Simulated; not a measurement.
# Cl2N2Ti2, LDA +U: a self-consistent calculation at fixed positions

Program: an electronic-structure code (development build), plane waves with its own PAW datasets. The cell is strained, with displaced atoms. It was generated, and needn't be a real material.

## Input

Lengths are in Å, energies in eV and positions fractional. Keys for the starting density, mixing and convergence are left out.

```yaml
crystal:
  lattice:
    - [4.015003, -0.061864, -0.012869]
    - [-0.051195, 3.289014, 0.033992]
    - [-0.025506, 0.081413, 7.639431]
  atoms:
    - { symbol: Cl, position: [0.006636, 0.99324, 0.309768] }
    - { symbol: Cl, position: [0.488454, 0.532405, 0.697062] }
    - { symbol: "N", position: [0.011313, 0.981795, 0.943063] }
    - { symbol: "N", position: [0.525909, 0.500775, 0.038126] }
    - { symbol: Ti, position: [0.016842, 0.5392, 0.09169] }
    - { symbol: Ti, position: [0.502565, 0.057869, 0.875736] }
kpoints:
  mp_grid: { grid: [5, 6, 3], shift: [0.0, 0.0, 0.5] }
magnetization:
  spin_polarized: true
scf:
  occupations: { method: fermi_dirac }
hamiltonian:
  pseudopotentials: { kind: paw }
  xc: lda
  hubbard:
    projectors: all-electron-ortho-atomic
    sites:
      - { species: Ti, l: d, u_eff: 6.73 }
      - { species: "N", l: p, u_eff: 0.0 }
    v: [{ species: [Ti, "N"], l: [d, p], v: 1.12, r_cut: 2.194 }]
basis:
  ecutwfc: 420
```

## Result

- Free energy: -7734.5092 eV per cell, -1289.0849 eV per atom (its zero depends on the PAW datasets)
- Energy extrapolated to zero smearing: -7734.5092 eV per cell
- Valence electrons: 48
- k-points at the start of the run: 46
- Spin: collinear, with every site's spin moment under 0.01 μB

Electrons near each atom are the smooth valence density's integral over a sphere (radii in Å: Cl 1.28, N 1.02, Ti 1.40). The spheres may overlap, only waves up to 11 Å⁻¹ are summed, and the values aren't ionic charges.

| Atom | Electrons |
|---|---|
| Cl 1 | 6.32 |
| Cl 2 | 6.53 |
| N 3 | 5.04 |
| N 4 | 4.99 |
| Ti 5 | 11.69 |
| Ti 6 | 11.85 |

Long-wave Fourier components of the smooth valence density, as its integral over the cell times exp(-iG·r), in electrons:

| h k l | d, Å | Re | Im |
|---|---|---|---|
| 0 0 1 | 7.638 | 21.5 | 2.28 |
| 1 0 0 | 4.013 | -0.02 | -0.93 |
| 0 0 2 | 3.819 | 3.27 | 1.91 |
| 1 0 -1 | 3.562 | 0.86 | 15.6 |
| 1 0 1 | 3.544 | 0.53 | -15.7 |
| 0 1 0 | 3.287 | -0.21 | 0.55 |
| 0 1 1 | 3.043 | 0.71 | 3.61 |
| 0 1 -1 | 2.997 | -3.42 | -4.12 |
| 1 0 -2 | 2.775 | 2.85 | 5.56 |
| 1 0 2 | 2.758 | 2.05 | -5.01 |
| 1 -1 0 | 2.583 | -0.71 | -3.65 |
| 0 0 3 | 2.546 | 2.96 | -1.33 |
| 0 1 2 | 2.518 | 0.90 | 18.2 |
| 1 1 0 | 2.506 | -0.39 | 3.74 |

This state isn't known to be the ground state.
